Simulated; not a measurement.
# Mg2Sb2Sr, PBE: a self-consistent calculation at fixed positions

Program: an electronic-structure code (development build), plane waves with its own PAW datasets. The cell is strained, with displaced atoms. It was generated, and needn't be a real material.

## Input

Lengths are in Å, energies in eV and positions fractional. Keys for the starting density, mixing and convergence are left out.

```yaml
crystal:
  lattice:
    - [4.87658, -0.065835, 0.054545]
    - [-2.495305, 4.155262, 0.01875]
    - [0.09087, 0.088533, 7.541212]
  atoms:
    - { symbol: Mg, position: [0.335765, 0.667399, 0.617254] }
    - { symbol: Mg, position: [0.647753, 0.326534, 0.36676] }
    - { symbol: Sb, position: [0.338436, 0.664662, 0.262892] }
    - { symbol: Sb, position: [0.664971, 0.325744, 0.753983] }
    - { symbol: Sr, position: [0.002919, 0.981422, 0.013534] }
kpoints:
  mp_grid: { grid: [4, 5, 3], shift: [0.0, 0.0, 0.0] }
magnetization:
  spin_polarized: false
scf:
  occupations: { method: fermi_dirac }
  lower_state_search: "off"
hamiltonian:
  pseudopotentials: { kind: paw }
  xc: pbe
basis:
  ecutwfc: 420
```

## Result

- Free energy: -20364.3851 eV per cell, -4072.8770 eV per atom (its zero depends on the PAW datasets)
- Energy extrapolated to zero smearing: -20364.3836 eV per cell
- Valence electrons: 60
- k-points at the start of the run: 31
- Spin: not polarised

Electrons near each atom are the smooth valence density's integral over a sphere (radii in Å: Mg 1.40, Sb 1.40, Sr 1.40). The spheres may overlap, only waves up to 11 Å⁻¹ are summed, and the values aren't ionic charges.

| Atom | Electrons |
|---|---|
| Mg 1 | 8.90 |
| Mg 2 | 8.87 |
| Sb 3 | 13.31 |
| Sb 4 | 13.23 |
| Sr 5 | 8.01 |

Long-wave Fourier components of the smooth valence density, as its integral over the cell times exp(-iG·r), in electrons:

| h k l | d, Å | Re | Im |
|---|---|---|---|
| 0 0 1 | 7.538 | -5.31 | -1.28 |
| 1 -1 0 | 4.247 | -12.4 | -0.63 |
| 1 0 0 | 4.145 | -14.3 | -0.46 |
| 0 1 0 | 4.120 | -12.3 | 0.27 |
| 0 0 2 | 3.769 | -15.3 | 1.24 |
| 1 -1 1 | 3.714 | 19.4 | -3.37 |
| 1 -1 -1 | 3.687 | 2.48 | -0.78 |
| 1 0 1 | 3.682 | 3.13 | 2.07 |
| 0 1 1 | 3.652 | 19.7 | -0.53 |
| 1 0 -1 | 3.584 | 20.3 | 1.10 |
| 0 1 -1 | 3.580 | 2.44 | -0.81 |
| 1 0 2 | 2.834 | 2.46 | -3.67 |
| 1 -1 2 | 2.831 | 23.7 | -0.80 |
| 0 1 2 | 2.814 | 23.5 | 0.61 |

This state isn't known to be the ground state.
